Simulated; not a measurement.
# Cs2TeBr6, PBE: a self-consistent calculation at fixed positions

Program: an electronic-structure code (development build), plane waves with its own PAW datasets. The cell is strained, with displaced atoms. It was generated, and needn't be a real material.

## Input

Lengths are in Å, energies in eV and positions fractional. Keys for the starting density, mixing and convergence are left out.

```yaml
crystal:
  lattice:
    - [0.135637, 5.253372, 5.500256]
    - [5.677996, -0.010736, 5.646629]
    - [5.705182, 5.426931, -0.037922]
  atoms:
    - { symbol: Cs, position: [0.25127, 0.246494, 0.206477] }
    - { symbol: Cs, position: [0.746714, 0.778984, 0.735505] }
    - { symbol: Te, position: [0.986179, 0.016765, 0.993601] }
    - { symbol: Br, position: [0.774984, 0.273568, 0.186864] }
    - { symbol: Br, position: [0.224, 0.772317, 0.24713] }
    - { symbol: Br, position: [0.173486, 0.790308, 0.763763] }
    - { symbol: Br, position: [0.757672, 0.228415, 0.769358] }
    - { symbol: Br, position: [0.244768, 0.210684, 0.758181] }
    - { symbol: Br, position: [0.782386, 0.750036, 0.229882] }
kpoints:
  mp_grid: { grid: [3, 3, 3], shift: [0.5, 0.0, 0.0] }
magnetization:
  spin_polarized: false
scf:
  occupations: { method: fermi_dirac }
  lower_state_search: "off"
hamiltonian:
  pseudopotentials: { kind: paw }
  xc: pbe
basis:
  ecutwfc: 420
```

## Result

- Free energy: -35029.1243 eV per cell, -3892.1249 eV per atom (its zero depends on the PAW datasets)
- Energy extrapolated to zero smearing: -35029.1242 eV per cell
- Valence electrons: 76
- k-points at the start of the run: 14
- Spin: not polarised

Electrons near each atom are the smooth valence density's integral over a sphere (radii in Å: Cs 1.40, Te 1.40, Br 1.40). The spheres may overlap, only waves up to 11 Å⁻¹ are summed, and the values aren't ionic charges.

| Atom | Electrons |
|---|---|
| Cs 1 | 6.68 |
| Cs 2 | 6.68 |
| Te 3 | 14.14 |
| Br 4 | 6.13 |
| Br 5 | 6.11 |
| Br 6 | 6.13 |
| Br 7 | 6.20 |
| Br 8 | 6.14 |
| Br 9 | 6.10 |

Long-wave Fourier components of the smooth valence density, as the integral over the cell of the density times exp(-iG·r), in electrons:

| h k l | d, Å | Re | Im |
|---|---|---|---|
| 0 0 1 | 6.465 | 19.6 | 1.12 |
| 0 1 0 | 6.417 | 18.6 | -1.33 |
| 1 1 1 | 6.398 | 13.2 | 0.14 |
| 1 0 0 | 6.193 | 19.4 | 1.65 |
| 0 1 1 | 5.621 | 12.2 | -0.48 |
| 1 1 0 | 5.589 | 11.6 | 0.46 |
| 1 0 1 | 5.341 | 11.2 | 2.12 |
| 1 2 1 | 4.004 | 12.0 | -1.61 |
| 1 1 2 | 3.932 | 11.5 | 2.36 |
| 0 1 -1 | 3.929 | 11.1 | -7.99 |
| 1 0 -1 | 3.924 | 13.1 | 0.82 |
| 1 -1 0 | 3.815 | 12.4 | -2.01 |
| 2 1 1 | 3.797 | 10.9 | 3.84 |
| 1 2 2 | 3.408 | 12.0 | 0.29 |

This state isn't known to be the ground state.
